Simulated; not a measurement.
# As2Mn2O7, PBE +U: a self-consistent calculation at fixed positions

Program: an electronic-structure code (development build), plane waves with its own PAW datasets. The cell is a slab in vacuum. It was generated, and needn't be a real material.

## Input

Lengths are in Å, energies in eV and positions fractional. Keys for the starting density, mixing and convergence are left out.

```yaml
crystal:
  lattice:
    - [5.470714, 0.0, 0.0]
    - [0.529084, -4.657036, 0.0]
    - [0.0, 0.0, 18.150725]
  atoms:
    - { symbol: As, position: [0.711818, 0.445808, 0.077036] }
    - { symbol: As, position: [0.04161, 0.746639, 0.211578] }
    - { symbol: Mn, position: [0.503145, 0.172776, 0.230932], spin: 4.5 }
    - { symbol: Mn, position: [0.248949, 0.039025, 0.05238], spin: -4.5 }
    - { symbol: O, position: [0.559634, 0.712051, 0.032571] }
    - { symbol: O, position: [0.171177, 0.465465, 0.257779] }
    - { symbol: O, position: [0.888844, 0.621073, 0.141581] }
    - { symbol: O, position: [0.504518, 0.309645, 0.120497] }
    - { symbol: O, position: [0.861397, 0.981657, 0.256296] }
    - { symbol: O, position: [0.246741, 0.915297, 0.165664] }
    - { symbol: O, position: [0.90206, 0.254036, 0.03551] }
kpoints:
  mp_grid: { grid: [4, 4, 1], shift: [0.0, 0.5, 0.0] }
magnetization:
  spin_polarized: true
scf:
  occupations: { method: cold, width: 0.0486 }
hamiltonian:
  pseudopotentials: { kind: paw }
  xc: pbe
  hubbard:
    projectors: all-electron-ortho-atomic
    sites: [{ species: Mn, l: d, u_eff: 2.53 }]
basis:
  ecutwfc: 420
```

## Result

- Free energy: -21474.4409 eV per cell, -1952.2219 eV per atom (its zero depends on the PAW datasets)
- Energy extrapolated to zero smearing: -21474.4409 eV per cell
- Valence electrons: 102
- k-points at the start of the run: 8
- Spin: collinear
- Total spin moment of the cell: about 0.0 μB

Electrons near each atom are the smooth valence density's integral over a sphere (radii in Å: As 1.40, Mn 1.40, O 0.95). The spheres may overlap, only waves up to 11 Å⁻¹ are summed, and the values aren't ionic charges. The spin moments are the program's own, from other spheres that don't overlap.

| Atom | Electrons | Spin moment, μB |
|---|---|---|
| As 1 | 18.08 | 0.00 |
| As 2 | 17.41 | 0.00 |
| Mn 3 | 13.82 | 4.14 |
| Mn 4 | 13.80 | -4.10 |
| O 5 | 5.82 | -0.01 |
| O 6 | 5.77 | 0.01 |
| O 7 | 5.95 | 0.00 |
| O 8 | 5.94 | 0.01 |
| O 9 | 5.84 | 0.01 |
| O 10 | 5.83 | -0.01 |
| O 11 | 6.04 | -0.01 |

Long-wave Fourier components of the smooth valence density, as its integral over the cell times exp(-iG·r), in electrons:

| h k l | d, Å | Re | Im |
|---|---|---|---|
| 0 0 1 | 18.151 | 54.5 | -69.0 |
| 0 0 2 | 9.075 | -11.8 | -50.6 |
| 0 0 3 | 6.050 | -8.29 | -4.44 |
| 1 0 0 | 5.436 | 0.94 | -0.73 |
| 1 0 1 | 5.207 | -6.43 | -0.79 |
| 1 0 -1 | 5.207 | -0.65 | 6.41 |
| 1 0 2 | 4.663 | -6.24 | 8.66 |
| 1 0 -2 | 4.663 | -9.63 | 4.90 |
| 0 1 0 | 4.657 | 3.51 | -5.06 |
| 0 0 4 | 4.538 | 21.0 | -11.4 |
| 0 1 1 | 4.511 | -1.83 | -8.18 |
| 0 1 -1 | 4.511 | -0.10 | -1.24 |
| 0 1 2 | 4.143 | -6.43 | -3.47 |
| 0 1 -2 | 4.143 | -3.83 | -8.93 |

This state isn't known to be the ground state.
